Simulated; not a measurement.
# Sn2Br6, PBE: a self-consistent calculation at fixed positions

Program: an electronic-structure code (development build), plane waves with its own PAW datasets. The cell is a known structure type with other elements put in, then strained and with its atoms displaced. It was generated, and needn't be a real material.

## Input

Lengths are in Å, energies in eV and positions fractional. Keys for the starting density, mixing and convergence are left out.

```yaml
crystal:
  lattice:
    - [6.69091, -0.015449, -0.008906]
    - [3.358985, -5.848898, 0.017608]
    - [2.18139, 0.018755, -6.278585]
  atoms:
    - { symbol: Sn, position: [0.175533, 0.676787, 0.998296] }
    - { symbol: Sn, position: [0.79763, 0.342527, 0.013998] }
    - { symbol: Br, position: [0.243547, 0.017031, 0.74403] }
    - { symbol: Br, position: [0.765666, 0.017993, 0.232292] }
    - { symbol: Br, position: [0.933165, 0.65139, 0.762775] }
    - { symbol: Br, position: [0.393899, 0.682077, 0.266783] }
    - { symbol: Br, position: [0.063608, 0.356902, 0.213674] }
    - { symbol: Br, position: [0.588576, 0.32315, 0.770416] }
kpoints:
  mp_grid: { grid: [3, 3, 3], shift: [0.5, 0.0, 0.0] }
magnetization:
  spin_polarized: false
scf:
  occupations: { method: fermi_dirac }
  lower_state_search: "off"
hamiltonian:
  pseudopotentials: { kind: paw }
  xc: pbe
basis:
  ecutwfc: 420
```

## Result

- Free energy: -28751.3888 eV per cell, -3593.9236 eV per atom (its zero depends on the PAW datasets)
- Energy extrapolated to zero smearing: -28751.3128 eV per cell
- Valence electrons: 70
- k-points at the start of the run: 14
- Spin: not polarised

Electrons near each atom are the smooth valence density's integral over a sphere (radii in Å: Sn 1.40, Br 1.40). The spheres may overlap, only waves up to 11 Å⁻¹ are summed, and the values aren't ionic charges.

| Atom | Electrons |
|---|---|
| Sn 1 | 12.23 |
| Sn 2 | 12.25 |
| Br 3 | 6.05 |
| Br 4 | 6.16 |
| Br 5 | 6.08 |
| Br 6 | 6.08 |
| Br 7 | 6.13 |
| Br 8 | 6.13 |

Long-wave Fourier components of the smooth valence density, as its integral over the cell times exp(-iG·r), in electrons:

| h k l | d, Å | Re | Im |
|---|---|---|---|
| 0 0 1 | 6.276 | 26.1 | -0.69 |
| 0 1 0 | 5.841 | -11.9 | -0.21 |
| 1 1 0 | 5.573 | 14.8 | 0.69 |
| 1 0 0 | 5.541 | 10.4 | 0.22 |
| 1 0 1 | 4.931 | 10.8 | 1.03 |
| 1 1 1 | 4.928 | 11.5 | -0.81 |
| 0 1 -1 | 4.292 | -10.8 | -1.30 |
| 0 1 1 | 4.260 | -10.5 | -0.27 |
| 1 1 -1 | 3.676 | 11.3 | 2.84 |
| 1 0 -1 | 3.657 | 6.77 | 1.92 |
| 1 2 0 | 3.325 | -15.5 | 0.48 |
| 1 -1 0 | 3.305 | -19.3 | -2.58 |
| 2 1 1 | 3.290 | 15.1 | 0.95 |
| 1 -1 1 | 3.167 | 1.27 | -0.45 |

This state isn't known to be the ground state.
